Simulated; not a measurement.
# Ni2Na2Sn2, RPBE: a self-consistent calculation at fixed positions

Program: an electronic-structure code (development build), plane waves with its own PAW datasets. The cell is a known structure type with other elements put in, at an estimated volume. It was generated, and needn't be a real material.

## Input

Lengths are in Å, energies in eV and positions fractional. Keys for the starting density, mixing and convergence are left out.

```yaml
crystal:
  lattice:
    - [4.29087312, 0.0, 0.0]
    - [0.0, 4.29087312, 0.0]
    - [0.0, 0.0, 7.23843301]
  atoms:
    - { symbol: Ni, position: [0.75, 0.25, 0.5] }
    - { symbol: Ni, position: [0.25, 0.75, 0.5] }
    - { symbol: Na, position: [0.25, 0.25, 0.153] }
    - { symbol: Na, position: [0.75, 0.75, 0.847] }
    - { symbol: Sn, position: [0.25, 0.25, 0.721] }
    - { symbol: Sn, position: [0.75, 0.75, 0.279] }
kpoints:
  mp_grid: { grid: [4, 4, 3], shift: [0.0, 0.0, 0.0] }
magnetization:
  spin_polarized: false
scf:
  occupations: { method: fermi_dirac }
  lower_state_search: "off"
hamiltonian:
  pseudopotentials: { kind: paw }
  xc: rpbe
basis:
  ecutwfc: 420
```

## Result

- Free energy: -26733.6873 eV per cell, -4455.6146 eV per atom (its zero depends on the PAW datasets)
- Energy extrapolated to zero smearing: -26733.6118 eV per cell
- Valence electrons: 82
- k-points at the start of the run: 12
- Spin: not polarised

Electrons near each atom are the smooth valence density's integral over a sphere (radii in Å: Ni 1.38, Na 1.40, Sn 1.40). The spheres may overlap, only waves up to 11 Å⁻¹ are summed, and the values aren't ionic charges.

| Atom | Electrons |
|---|---|
| Ni 1 | 17.40 |
| Ni 2 | 17.40 |
| Na 3 | 8.31 |
| Na 4 | 8.31 |
| Sn 5 | 12.30 |
| Sn 6 | 12.30 |

Long-wave Fourier components of the smooth valence density, as its integral over the cell times exp(-iG·r), in electrons:

| h k l | d, Å | Re | Im |
|---|---|---|---|
| 0 0 1 | 7.238 | -29.2 | 0.00 |
| 0 1 1 | 3.691 | 7.00 | 0.00 |
| 0 1 -1 | 3.691 | -7.00 | 0.00 |
| 1 0 1 | 3.691 | 7.00 | 0.00 |
| 1 0 -1 | 3.691 | -7.00 | 0.00 |
| 0 0 2 | 3.619 | 6.87 | 0.00 |
| 1 1 0 | 3.034 | -2.46 | 0.00 |
| 1 -1 0 | 3.034 | 2.46 | 0.00 |
| 1 1 1 | 2.798 | -30.9 | 0.00 |
| 1 1 -1 | 2.798 | -30.9 | 0.00 |
| 1 -1 1 | 2.798 | 30.9 | 0.00 |
| 1 -1 -1 | 2.798 | 30.9 | 0.00 |
| 0 1 2 | 2.767 | -17.3 | 0.00 |
| 0 1 -2 | 2.767 | 17.3 | 0.00 |

This state isn't known to be the ground state.
